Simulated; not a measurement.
# Sn3NiSr, r2SCAN: a self-consistent calculation at fixed positions

Program: an electronic-structure code (development build), plane waves with its own PAW datasets. The cell is strained, with displaced atoms. It was generated, and needn't be a real material.

## Input

Lengths are in Å, energies in eV and positions fractional. Keys for the starting density, mixing and convergence are left out.

```yaml
crystal:
  lattice:
    - [-0.083171, 4.742952, 0.080921]
    - [4.65575, -0.083171, 0.035914]
    - [2.245071, 2.237019, -5.340422]
  atoms:
    - { symbol: Sn, position: [0.73799, 0.234088, 0.49717] }
    - { symbol: Sn, position: [0.240686, 0.743304, 0.498048] }
    - { symbol: Sn, position: [0.429387, 0.438294, 0.142247] }
    - { symbol: Ni, position: [0.627194, 0.656541, 0.693912] }
    - { symbol: Sr, position: [0.001977, 0.002421, 0.999499] }
kpoints:
  mp_grid: { grid: [4, 4, 4], shift: [0.0, 0.5, 0.0] }
magnetization:
  spin_polarized: false
scf:
  occupations: { method: fermi_dirac }
  lower_state_search: "off"
hamiltonian:
  pseudopotentials: { kind: paw }
  xc: r2scan
basis:
  ecutwfc: 500
```

## Result

- Free energy: -27518.3753 eV per cell, -5503.6751 eV per atom (its zero depends on the PAW datasets)
- Energy extrapolated to zero smearing: -27518.3421 eV per cell
- Valence electrons: 70
- k-points at the start of the run: 32
- Spin: not polarised

Electrons near each atom are the smooth valence density's integral over a sphere (radii in Å: Sn 1.40, Ni 1.38, Sr 1.40). The spheres may overlap, only waves up to 11 Å⁻¹ are summed, and the values aren't ionic charges.

| Atom | Electrons |
|---|---|
| Sn 1 | 12.35 |
| Sn 2 | 12.33 |
| Sn 3 | 12.39 |
| Ni 4 | 17.82 |
| Sr 5 | 8.05 |

Long-wave Fourier components of the smooth valence density, as the integral over the cell of the density times exp(-iG·r), in electrons:

| h k l | d, Å | Re | Im |
|---|---|---|---|
| 0 0 1 | 5.396 | -14.0 | 6.11 |
| 1 0 0 | 4.395 | -14.2 | 6.66 |
| 0 1 0 | 4.298 | -11.3 | 9.03 |
| 1 0 1 | 4.284 | -9.53 | -9.65 |
| 0 1 1 | 4.248 | -12.6 | -7.71 |
| 1 -1 0 | 3.381 | 10.4 | 3.24 |
| 1 1 1 | 3.262 | 10.5 | -1.36 |
| 1 0 -1 | 2.914 | 15.0 | -2.31 |
| 1 -1 -1 | 2.882 | 22.4 | -7.11 |
| 0 1 -1 | 2.869 | 14.7 | -4.54 |
| 1 -1 1 | 2.849 | 18.2 | 5.83 |
| 1 1 0 | 2.836 | 22.1 | -5.24 |
| 0 1 2 | 2.824 | 16.2 | 4.00 |
| 1 0 2 | 2.818 | 15.5 | 6.24 |

This state isn't known to be the ground state. Spin polarisation was switched off, and a magnetic state may lie much lower.
